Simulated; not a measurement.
# Mg2In2Pb2F2Br2, a composed functional: a self-consistent calculation at fixed positions

Program: an electronic-structure code (development build), plane waves with its own PAW datasets. The cell is a stack of two films. It was generated, and needn't be a real material.

## Input

Lengths are in Å, energies in eV and positions fractional. Keys for the starting density, mixing and convergence are left out.

```yaml
crystal:
  lattice:
    - [4.418346, 0.02043, -0.027852]
    - [0.019991, 4.217368, 0.025814]
    - [-0.08013, 0.075898, 12.798398]
  atoms:
    - { symbol: Mg, position: [0.44343, 0.189567, 0.290796] }
    - { symbol: Mg, position: [0.969482, 0.134435, 0.085367] }
    - { symbol: In, position: [0.017024, 0.800821, 0.295804] }
    - { symbol: In, position: [0.435097, 0.724141, 0.070291] }
    - { symbol: Pb, position: [0.400129, 0.393429, 0.854452] }
    - { symbol: Pb, position: [0.855374, 0.848036, 0.61274] }
    - { symbol: F, position: [0.347211, 0.809027, 0.720608] }
    - { symbol: F, position: [0.768764, 0.292743, 0.733461] }
    - { symbol: Br, position: [0.388835, 0.330247, 0.500889] }
    - { symbol: Br, position: [0.853968, 0.870955, 0.921735] }
kpoints:
  mp_grid: { grid: [4, 4, 2], shift: [0.5, 0.0, 0.5] }
magnetization:
  spin_polarized: false
scf:
  occupations: { method: fermi_dirac }
  lower_state_search: "off"
hamiltonian:
  pseudopotentials: { kind: paw }
  xc: { exchange: { rpw86: 0.74, rpbe: 0.26 }, correlation: pbesol }
basis:
  ecutwfc: 420
```

## Result

- Free energy: -46402.2694 eV per cell, -4640.2269 eV per atom (its zero depends on the PAW datasets)
- Energy extrapolated to zero smearing: -46402.2131 eV per cell
- Valence electrons: 102
- k-points at the start of the run: 16
- Spin: not polarised

Electrons near each atom are the smooth valence density's integral over a sphere (radii in Å: Mg 1.40, In 1.40, Pb 1.40, F 0.96, Br 1.40). The spheres may overlap, only waves up to 11 Å⁻¹ are summed, and the values aren't ionic charges.

| Atom | Electrons |
|---|---|
| Mg 1 | 8.92 |
| Mg 2 | 9.03 |
| In 3 | 11.50 |
| In 4 | 11.55 |
| Pb 5 | 11.88 |
| Pb 6 | 11.70 |
| F 7 | 6.66 |
| F 8 | 6.67 |
| Br 9 | 6.06 |
| Br 10 | 6.23 |

Long-wave Fourier components of the smooth valence density, as its integral over the cell times exp(-iG·r), in electrons:

| h k l | d, Å | Re | Im |
|---|---|---|---|
| 0 0 1 | 12.797 | 8.87 | 4.39 |
| 0 0 2 | 6.399 | -10.9 | -5.41 |
| 1 0 0 | 4.418 | -4.58 | -2.64 |
| 0 0 3 | 4.266 | 12.1 | -0.01 |
| 0 1 0 | 4.217 | 9.35 | 6.05 |
| 1 0 -1 | 4.192 | 2.80 | 1.86 |
| 1 0 1 | 4.160 | -12.5 | -10.2 |
| 0 1 1 | 4.020 | -1.77 | -8.96 |
| 0 1 -1 | 3.991 | -3.47 | 7.31 |
| 1 0 -2 | 3.657 | -8.37 | 10.2 |
| 1 0 2 | 3.614 | 9.95 | -6.29 |
| 0 1 2 | 3.541 | 9.58 | -7.14 |
| 0 1 -2 | 3.502 | -12.8 | 13.2 |
| 0 0 4 | 3.199 | -1.48 | -24.7 |

This state isn't known to be the ground state.
